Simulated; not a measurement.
# Ba2YCu3O7, PBE: a self-consistent calculation at fixed positions

Program: an electronic-structure code (development build), plane waves with its own PAW datasets. The cell is strained, with displaced atoms. It was generated, and needn't be a real material.

## Input

Lengths are in Å, energies in eV and positions fractional. Keys for the starting density, mixing and convergence are left out.

```yaml
crystal:
  lattice:
    - [3.740762, 0.029714, 0.050208]
    - [0.030228, 3.929927, 0.034102]
    - [0.153327, 0.102371, 11.447766]
  atoms:
    - { symbol: Ba, position: [0.503629, 0.488237, 0.18769] }
    - { symbol: Ba, position: [0.485302, 0.506066, 0.815519] }
    - { symbol: "Y", position: [0.499053, 0.494165, 0.500926] }
    - { symbol: Cu, position: [0.004129, 0.004645, 0.997754] }
    - { symbol: Cu, position: [0.982901, 0.997696, 0.354747] }
    - { symbol: Cu, position: [0.98592, 0.006869, 0.646311] }
    - { symbol: O, position: [0.000489, 0.003599, 0.159364] }
    - { symbol: O, position: [0.997772, 0.985952, 0.835897] }
    - { symbol: O, position: [0.487269, 0.012062, 0.372484] }
    - { symbol: O, position: [0.508381, 0.98709, 0.627836] }
    - { symbol: O, position: [0.003565, 0.489649, 0.369721] }
    - { symbol: O, position: [0.002749, 0.493909, 0.622459] }
    - { symbol: O, position: [0.002599, 0.487541, 0.003328] }
kpoints:
  mp_grid: { grid: [5, 5, 2], shift: [0.5, 0.0, 0.5] }
magnetization:
  spin_polarized: false
scf:
  occupations: { method: fermi_dirac }
  lower_state_search: "off"
hamiltonian:
  pseudopotentials: { kind: paw }
  xc: pbe
basis:
  ecutwfc: 420
```

## Result

- Free energy: -39601.1751 eV per cell, -3046.2442 eV per atom (its zero depends on the PAW datasets)
- Energy extrapolated to zero smearing: -39601.1121 eV per cell
- Valence electrons: 130
- k-points at the start of the run: 25
- Spin: not polarised

Electrons near each atom are the smooth valence density's integral over a sphere (radii in Å: Ba 1.40, Y 1.40, Cu 1.40, O 0.95). The spheres may overlap, only waves up to 11 Å⁻¹ are summed, and the values aren't ionic charges.

| Atom | Electrons |
|---|---|
| Ba 1 | 7.44 |
| Ba 2 | 7.43 |
| Y 3 | 8.97 |
| Cu 4 | 19.33 |
| Cu 5 | 19.31 |
| Cu 6 | 19.36 |
| O 7 | 5.63 |
| O 8 | 5.65 |
| O 9 | 5.71 |
| O 10 | 5.72 |
| O 11 | 5.69 |
| O 12 | 5.70 |
| O 13 | 5.60 |

Long-wave Fourier components of the smooth valence density, as its integral over the cell times exp(-iG·r), in electrons:

| h k l | d, Å | Re | Im |
|---|---|---|---|
| 0 0 1 | 11.443 | -11.5 | 0.09 |
| 0 0 2 | 5.722 | 6.93 | 0.24 |
| 0 1 0 | 3.929 | 35.7 | -1.94 |
| 0 0 3 | 3.814 | 38.6 | 0.53 |
| 1 0 0 | 3.739 | 45.9 | 1.93 |
| 0 1 1 | 3.736 | -1.32 | 0.74 |
| 0 1 -1 | 3.697 | 0.54 | -0.52 |
| 1 0 1 | 3.583 | 9.72 | -2.04 |
| 1 0 -1 | 3.527 | 9.36 | -2.27 |
| 0 1 2 | 3.265 | -2.88 | -0.43 |
| 0 1 -2 | 3.213 | -1.40 | -1.44 |
| 1 0 2 | 3.169 | 8.13 | -0.97 |
| 1 0 -2 | 3.093 | 6.76 | -1.17 |
| 0 0 4 | 2.861 | -24.0 | -0.48 |

This state isn't known to be the ground state.
